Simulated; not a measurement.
# Ni2Ca3TiN4, r2SCAN: a self-consistent calculation at fixed positions

Program: an electronic-structure code (development build), plane waves with its own PAW datasets. The cell is a crystal's, with a point defect. It was generated, and needn't be a real material.

## Input

Lengths are in Å, energies in eV and positions fractional. Keys for the starting density, mixing and convergence are left out.

```yaml
crystal:
  lattice:
    - [-0.143092, 6.759441, 0.10958]
    - [3.70283, -0.071546, 0.018696]
    - [1.783729, 1.560564, -5.981611]
  atoms:
    - { symbol: Ni, position: [0.025466, 0.060639, 0.971028] }
    - { symbol: Ni, position: [0.470905, 0.015403, 7.0e-06] }
    - { symbol: Ca, position: [0.193088, 0.392266, 0.320507] }
    - { symbol: Ca, position: [0.672404, 0.346101, 0.319928] }
    - { symbol: Ti, position: [0.319175, 0.654171, 0.713389] }
    - { symbol: Ca, position: [0.834237, 0.720767, 0.676498] }
    - { symbol: "N", position: [0.046697, 0.162526, 0.719028] }
    - { symbol: "N", position: [0.558769, 0.177275, 0.705002] }
    - { symbol: "N", position: [0.41659, 0.818691, 0.313865] }
    - { symbol: "N", position: [0.898242, 0.807199, 0.312006] }
kpoints:
  mp_grid: { grid: [3, 5, 3], shift: [0.5, 0.5, 0.5] }
magnetization:
  spin_polarized: false
scf:
  occupations: { method: fermi_dirac }
  lower_state_search: "off"
hamiltonian:
  pseudopotentials: { kind: paw }
  xc: r2scan
basis:
  ecutwfc: 500
```

## Result

- Free energy: -21203.7841 eV per cell, -2120.3784 eV per atom (its zero depends on the PAW datasets)
- Energy extrapolated to zero smearing: -21203.6652 eV per cell
- Valence electrons: 98
- k-points at the start of the run: 23
- Spin: not polarised

Electrons near each atom are the smooth valence density's integral over a sphere (radii in Å: Ni 1.38, Ca 1.40, Ti 1.40, N 1.02). The spheres may overlap, only waves up to 11 Å⁻¹ are summed, and the values aren't ionic charges.

| Atom | Electrons |
|---|---|
| Ni 1 | 18.63 |
| Ni 2 | 18.14 |
| Ca 3 | 8.72 |
| Ca 4 | 8.68 |
| Ti 5 | 10.44 |
| Ca 6 | 8.72 |
| N 7 | 5.20 |
| N 8 | 4.82 |
| N 9 | 4.80 |
| N 10 | 4.75 |

Long-wave Fourier components of the smooth valence density, as its integral over the cell times exp(-iG·r), in electrons:

| h k l | d, Å | Re | Im |
|---|---|---|---|
| 1 0 0 | 6.557 | -1.21 | -7.50 |
| 0 0 1 | 6.016 | 13.9 | 5.64 |
| 1 0 1 | 5.086 | 2.57 | -3.02 |
| 1 0 -1 | 3.980 | -2.68 | -9.65 |
| 0 1 0 | 3.548 | 20.4 | -2.72 |
| 0 1 1 | 3.526 | 24.8 | -2.68 |
| 2 0 0 | 3.278 | 19.4 | 5.04 |
| 1 -1 0 | 3.269 | 0.12 | 2.28 |
| 2 0 1 | 3.224 | 22.5 | 4.42 |
| 1 1 1 | 3.153 | -1.22 | -5.80 |
| 1 -1 -1 | 3.060 | 2.29 | -4.05 |
| 1 0 2 | 3.025 | 2.44 | 1.69 |
| 0 0 2 | 3.008 | -1.81 | 7.86 |
| 1 1 0 | 2.990 | 0.48 | -2.80 |

This state isn't known to be the ground state.
